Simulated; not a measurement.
# K2OsBr6, r2SCAN: a self-consistent calculation at fixed positions

Program: an electronic-structure code (development build), plane waves with its own PAW datasets. The cell is strained, with displaced atoms. It was generated, and needn't be a real material.

## Input

Lengths are in Å, energies in eV and positions fractional. Keys for the starting density, mixing and convergence are left out.

```yaml
crystal:
  lattice:
    - [-0.1809, 5.09126, 5.146712]
    - [5.169008, -0.154595, 5.120406]
    - [4.958375, 4.85432, 0.056039]
  atoms:
    - { symbol: K, position: [0.260138, 0.225186, 0.253474] }
    - { symbol: K, position: [0.752035, 0.716553, 0.755477] }
    - { symbol: Os, position: [0.026547, 0.007548, 0.024957] }
    - { symbol: Br, position: [0.714848, 0.261733, 0.265506] }
    - { symbol: Br, position: [0.211514, 0.754777, 0.273271] }
    - { symbol: Br, position: [0.19562, 0.797943, 0.782609] }
    - { symbol: Br, position: [0.81689, 0.246552, 0.741931] }
    - { symbol: Br, position: [0.278098, 0.269747, 0.706796] }
    - { symbol: Br, position: [0.744879, 0.728376, 0.275481] }
kpoints:
  mp_grid: { grid: [3, 3, 3], shift: [0.0, 0.0, 0.5] }
magnetization:
  spin_polarized: false
scf:
  occupations: { method: fermi_dirac, width: 0.0272 }
  lower_state_search: "off"
hamiltonian:
  pseudopotentials: { kind: paw }
  xc: r2scan
basis:
  ecutwfc: 500
```

## Result

- Free energy: -31246.8502 eV per cell, -3471.8722 eV per atom (its zero depends on the PAW datasets)
- Energy extrapolated to zero smearing: -31246.8318 eV per cell
- Valence electrons: 76
- k-points at the start of the run: 14
- Spin: not polarised

Electrons near each atom are the smooth valence density's integral over a sphere (radii in Å: K 1.40, Os 1.40, Br 1.40). The spheres may overlap, only waves up to 11 Å⁻¹ are summed, and the values aren't ionic charges.

| Atom | Electrons |
|---|---|
| K 1 | 7.80 |
| K 2 | 7.80 |
| Os 3 | 14.86 |
| Br 4 | 6.08 |
| Br 5 | 6.34 |
| Br 6 | 6.24 |
| Br 7 | 6.18 |
| Br 8 | 6.07 |
| Br 9 | 6.04 |

Long-wave Fourier components of the smooth valence density, as the integral over the cell of the density times exp(-iG·r), in electrons:

| h k l | d, Å | Re | Im |
|---|---|---|---|
| 1 0 0 | 6.061 | 16.2 | -2.11 |
| 0 1 0 | 6.019 | 13.3 | -1.05 |
| 1 1 1 | 5.781 | 16.4 | -5.01 |
| 0 0 1 | 5.696 | 10.4 | -2.20 |
| 0 1 1 | 5.143 | 9.72 | -1.28 |
| 1 1 0 | 5.105 | 8.62 | -4.09 |
| 1 0 1 | 5.038 | 8.81 | -0.61 |
| 1 -1 0 | 3.745 | 15.8 | -7.46 |
| 1 2 1 | 3.635 | 13.3 | -0.13 |
| 2 1 1 | 3.616 | 14.1 | -0.73 |
| 1 0 -1 | 3.611 | 14.9 | -2.79 |
| 0 1 -1 | 3.557 | 14.4 | 3.35 |
| 1 1 2 | 3.469 | 13.0 | -1.06 |
| 0 2 1 | 3.162 | 8.83 | -1.31 |

This state isn't known to be the ground state.
